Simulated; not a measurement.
# FeKCl3, r2SCAN50: a self-consistent calculation at fixed positions

Program: an electronic-structure code (development build), plane waves with its own PAW datasets. The cell is a known structure type with other elements put in, at an estimated volume. It was generated, and needn't be a real material.

## Input

Lengths are in Å, energies in eV and positions fractional. Keys for the starting density, mixing and convergence are left out.

```yaml
crystal:
  lattice:
    - [4.790706, 0.0, 0.0]
    - [0.0, 4.790706, 0.0]
    - [0.0, 0.0, 4.790706]
  atoms:
    - { symbol: Fe, position: [0.0, 0.0, 0.0] }
    - { symbol: K, position: [0.5, 0.5, 0.5] }
    - { symbol: Cl, position: [0.5, 0.0, 0.0] }
    - { symbol: Cl, position: [0.0, 0.5, 0.0] }
    - { symbol: Cl, position: [0.0, 0.0, 0.5] }
kpoints:
  mp_grid: { grid: [2, 2, 2], shift: [0, 0, 0] }
magnetization:
  spin_polarized: false
scf:
  occupations: { method: fermi_dirac }
hamiltonian:
  pseudopotentials: { kind: paw }
  xc: r2scan50
basis:
  ecutwfc: 500
```

## Result

The hybrid ran on the mesh above. Its free energy and density were then corrected to a 4×4×4 mesh, by adding the change that an r2SCAN run showed between the two meshes.

- Free energy: -9281.0357 eV per cell, -1856.2071 eV per atom (its zero depends on the PAW datasets)
- Valence electrons: 46
- k-points at the start of the run: 4
- Spin: not polarised

Electrons near each atom are the smooth valence density's integral over a sphere (radii in Å: Fe 1.40, K 1.40, Cl 1.28). The spheres may overlap, only waves up to 11 Å⁻¹ are summed, and the values aren't ionic charges.

| Atom | Electrons |
|---|---|
| Fe 1 | 15.33 |
| K 2 | 7.80 |
| Cl 3 | 6.32 |
| Cl 4 | 6.32 |
| Cl 5 | 6.32 |

Long-wave Fourier components of the smooth valence density, as the integral over the cell of the density times exp(-iG·r), in electrons:

| h k l | d, Å | Re | Im |
|---|---|---|---|
| 0 0 1 | 4.791 | 12.2 | 0.00 |
| 0 1 0 | 4.791 | 12.2 | 0.00 |
| 1 0 0 | 4.791 | 12.2 | 0.00 |
| 0 1 1 | 3.388 | 13.4 | 0.00 |
| 0 1 -1 | 3.388 | 13.4 | 0.00 |
| 1 0 1 | 3.388 | 13.4 | 0.00 |
| 1 0 -1 | 3.388 | 13.4 | 0.00 |
| 1 1 0 | 3.388 | 13.4 | 0.00 |
| 1 -1 0 | 3.388 | 13.4 | 0.00 |
| 1 1 1 | 2.766 | -3.16 | 0.00 |
| 1 1 -1 | 2.766 | -3.16 | 0.00 |
| 1 -1 1 | 2.766 | -3.16 | 0.00 |
| 1 -1 -1 | 2.766 | -3.16 | 0.00 |
| 0 0 2 | 2.395 | 20.7 | 0.00 |

This state isn't known to be the ground state. Spin polarisation was switched off, and a magnetic state may lie much lower.
